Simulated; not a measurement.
# AgCs2Cl6Na, r2SCAN: a self-consistent calculation at fixed positions

Program: an electronic-structure code (development build), plane waves with its own PAW datasets. The cell is a known structure type with other elements put in, at an estimated volume. It was generated, and needn't be a real material.

## Input

Lengths are in Å, energies in eV and positions fractional. Keys for the starting density, mixing and convergence are left out.

```yaml
crystal:
  lattice:
    - [0.0, 5.249938, 5.249938]
    - [5.249938, 0.0, 5.249938]
    - [5.249938, 5.249938, 0.0]
  atoms:
    - { symbol: Ag, position: [0.5, 0.5, 0.5] }
    - { symbol: Cs, position: [0.25, 0.25, 0.25] }
    - { symbol: Cs, position: [0.75, 0.75, 0.75] }
    - { symbol: Cl, position: [0.73859, 0.26141, 0.26141] }
    - { symbol: Cl, position: [0.26141, 0.73859, 0.26141] }
    - { symbol: Cl, position: [0.26141, 0.73859, 0.73859] }
    - { symbol: Cl, position: [0.73859, 0.26141, 0.73859] }
    - { symbol: Cl, position: [0.26141, 0.26141, 0.73859] }
    - { symbol: Cl, position: [0.73859, 0.73859, 0.26141] }
    - { symbol: Na, position: [0.0, 0.0, 0.0] }
kpoints:
  mp_grid: { grid: [3, 3, 3], shift: [0.0, 0.0, 0.0] }
magnetization:
  spin_polarized: false
scf:
  occupations: { method: fermi_dirac, width: 0.0369 }
  lower_state_search: "off"
hamiltonian:
  pseudopotentials: { kind: paw }
  xc: r2scan
basis:
  ecutwfc: 500
```

## Result

- Free energy: -26980.5258 eV per cell, -2698.0526 eV per atom (its zero depends on the PAW datasets)
- Energy extrapolated to zero smearing: -26980.5009 eV per cell
- Valence electrons: 88
- k-points at the start of the run: 4
- Spin: not polarised

Electrons near each atom are the smooth valence density's integral over a sphere (radii in Å: Ag 1.40, Cs 1.40, Cl 1.28, Na 1.40). The spheres may overlap, only waves up to 11 Å⁻¹ are summed, and the values aren't ionic charges.

| Atom | Electrons |
|---|---|
| Ag 1 | 17.96 |
| Cs 2 | 6.67 |
| Cs 3 | 6.67 |
| Cl 4 | 6.19 |
| Cl 5 | 6.19 |
| Cl 6 | 6.19 |
| Cl 7 | 6.19 |
| Cl 8 | 6.19 |
| Cl 9 | 6.19 |
| Na 10 | 8.28 |

Long-wave Fourier components of the smooth valence density, as its integral over the cell times exp(-iG·r), in electrons:

| h k l | d, Å | Re | Im |
|---|---|---|---|
| 0 0 1 | 6.062 | -11.3 | 0.00 |
| 0 1 0 | 6.062 | -11.3 | 0.00 |
| 1 0 0 | 6.062 | -11.3 | 0.00 |
| 1 1 1 | 6.062 | -11.3 | 0.00 |
| 0 1 1 | 5.250 | 23.4 | 0.00 |
| 1 0 1 | 5.250 | 23.4 | 0.00 |
| 1 1 0 | 5.250 | 23.4 | 0.00 |
| 0 1 -1 | 3.712 | 20.9 | 0.00 |
| 1 0 -1 | 3.712 | 20.9 | 0.00 |
| 1 1 2 | 3.712 | 20.9 | 0.00 |
| 1 -1 0 | 3.712 | 20.9 | 0.00 |
| 1 2 1 | 3.712 | 20.9 | 0.00 |
| 2 1 1 | 3.712 | 20.9 | 0.00 |
| 0 1 2 | 3.166 | -5.66 | 0.00 |

This state isn't known to be the ground state.
